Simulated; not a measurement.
# LaRbO2, PBE: a self-consistent calculation at fixed positions

Program: an electronic-structure code (development build), plane waves with its own PAW datasets. The cell is a known structure type with other elements put in, then strained and with its atoms displaced. It was generated, and needn't be a real material.

## Input

Lengths are in Å, energies in eV and positions fractional. Keys for the starting density, mixing and convergence are left out.

```yaml
crystal:
  lattice:
    - [1.922295, 3.175483, 0.004406]
    - [-1.829009, 3.121624, 0.07101]
    - [-0.150583, -2.020921, 6.766628]
  atoms:
    - { symbol: La, position: [0.510228, 0.532679, 0.456923] }
    - { symbol: Rb, position: [0.052257, 0.99849, 0.996626] }
    - { symbol: O, position: [0.189727, 0.199316, 0.673208] }
    - { symbol: O, position: [0.837977, 0.768997, 0.32825] }
kpoints:
  mp_grid: { grid: [6, 6, 3], shift: [0.0, 0.5, 0.5] }
magnetization:
  spin_polarized: false
scf:
  occupations: { method: fermi_dirac }
  lower_state_search: "off"
hamiltonian:
  pseudopotentials: { kind: paw }
  xc: pbe
basis:
  ecutwfc: 420
```

## Result

- Free energy: -10656.8931 eV per cell, -2664.2233 eV per atom (its zero depends on the PAW datasets)
- Energy extrapolated to zero smearing: -10656.8931 eV per cell
- Valence electrons: 32
- k-points at the start of the run: 54
- Spin: not polarised

Electrons near each atom are the smooth valence density's integral over a sphere (radii in Å: La 1.40, Rb 1.40, O 0.95). The spheres may overlap, only waves up to 11 Å⁻¹ are summed, and the values aren't ionic charges.

| Atom | Electrons |
|---|---|
| La 1 | 8.43 |
| Rb 2 | 7.49 |
| O 3 | 5.56 |
| O 4 | 5.73 |

Long-wave Fourier components of the smooth valence density, as the integral over the cell of the density times exp(-iG·r), in electrons:

| h k l | d, Å | Re | Im |
|---|---|---|---|
| 0 0 1 | 6.787 | -6.51 | -2.04 |
| 0 0 2 | 3.393 | 3.35 | 2.80 |
| 1 0 0 | 3.213 | 4.09 | -1.55 |
| 0 1 0 | 3.162 | 2.18 | 1.17 |
| 1 0 -1 | 3.125 | -1.17 | -2.15 |
| 1 1 -1 | 3.099 | -1.44 | 0.73 |
| 1 1 0 | 3.027 | 0.84 | -2.52 |
| 0 1 -1 | 2.998 | -1.00 | -2.83 |
| 0 1 1 | 2.750 | 13.8 | 0.98 |
| 1 0 1 | 2.724 | 11.8 | -0.88 |
| 1 1 -2 | 2.648 | 13.5 | -3.42 |
| 1 0 -2 | 2.570 | 4.50 | 0.25 |
| 1 1 1 | 2.520 | 7.39 | -0.90 |
| 0 1 -2 | 2.456 | 6.28 | 2.35 |

This state isn't known to be the ground state.
